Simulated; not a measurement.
# Br8Lu2, r2SCAN: a self-consistent calculation at fixed positions

Program: an electronic-structure code (development build), plane waves with its own PAW datasets. The cell is a known structure type with other elements put in, then strained and with its atoms displaced. It was generated, and needn't be a real material.

## Input

Lengths are in Å, energies in eV and positions fractional. Keys for the starting density, mixing and convergence are left out.

```yaml
crystal:
  lattice:
    - [-4.293306, 4.316803, 3.766642]
    - [4.342473, -4.292807, 3.7952]
    - [4.237478, 4.236979, -3.739416]
  atoms:
    - { symbol: Br, position: [0.20791, 0.939472, 0.321961] }
    - { symbol: Br, position: [0.685305, 0.879757, 0.226891] }
    - { symbol: Br, position: [0.618155, 0.937799, 0.717998] }
    - { symbol: Br, position: [0.659506, 0.45515, 0.745537] }
    - { symbol: Br, position: [0.497733, 0.292536, 0.200771] }
    - { symbol: Br, position: [0.02735, 0.738325, 0.628104] }
    - { symbol: Br, position: [0.099127, 0.335217, 0.76802] }
    - { symbol: Br, position: [0.063383, 0.38622, 0.287538] }
    - { symbol: Lu, position: [0.995242, 0.018998, 0.025064] }
    - { symbol: Lu, position: [0.763087, 0.239905, 0.459567] }
kpoints:
  mp_grid: { grid: [3, 3, 3], shift: [0.5, 0.0, 0.5] }
magnetization:
  spin_polarized: false
scf:
  occupations: { method: cold, width: 0.0104 }
  lower_state_search: "off"
hamiltonian:
  pseudopotentials: { kind: paw }
  xc: r2scan
basis:
  ecutwfc: 500
```

## Result

- Free energy: -51842.5396 eV per cell, -5184.2540 eV per atom (its zero depends on the PAW datasets)
- Energy extrapolated to zero smearing: -51842.5396 eV per cell
- Valence electrons: 106
- k-points at the start of the run: 14
- Spin: not polarised

Electrons near each atom are the smooth valence density's integral over a sphere (radii in Å: Br 1.40, Lu 1.40). The spheres may overlap, only waves up to 11 Å⁻¹ are summed, and the values aren't ionic charges.

| Atom | Electrons |
|---|---|
| Br 1 | 6.08 |
| Br 2 | 6.29 |
| Br 3 | 6.11 |
| Br 4 | 6.05 |
| Br 5 | 6.20 |
| Br 6 | 6.00 |
| Br 7 | 6.21 |
| Br 8 | 6.26 |
| Lu 9 | 22.88 |
| Lu 10 | 23.29 |

Long-wave Fourier components of the smooth valence density, as its integral over the cell times exp(-iG·r), in electrons:

| h k l | d, Å | Re | Im |
|---|---|---|---|
| 1 -1 0 | 6.097 | -1.42 | 5.95 |
| 0 0 1 | 6.018 | -5.39 | -9.71 |
| 0 1 0 | 5.710 | 23.1 | -26.3 |
| 1 0 0 | 5.683 | 25.3 | 24.3 |
| 0 1 -1 | 5.647 | 26.6 | 23.0 |
| 1 0 -1 | 5.636 | 14.3 | -16.2 |
| 1 -1 -1 | 4.289 | 41.0 | 2.70 |
| 1 -1 1 | 4.277 | 41.3 | 3.72 |
| 1 1 -1 | 3.781 | -1.06 | 6.36 |
| 1 -2 0 | 3.446 | 10.8 | -9.54 |
| 1 -2 1 | 3.429 | 12.7 | 12.3 |
| 2 -1 0 | 3.429 | 7.67 | -9.66 |
| 0 1 1 | 3.426 | 8.85 | 4.57 |
| 2 -1 -1 | 3.422 | 21.7 | 15.6 |

This state isn't known to be the ground state.
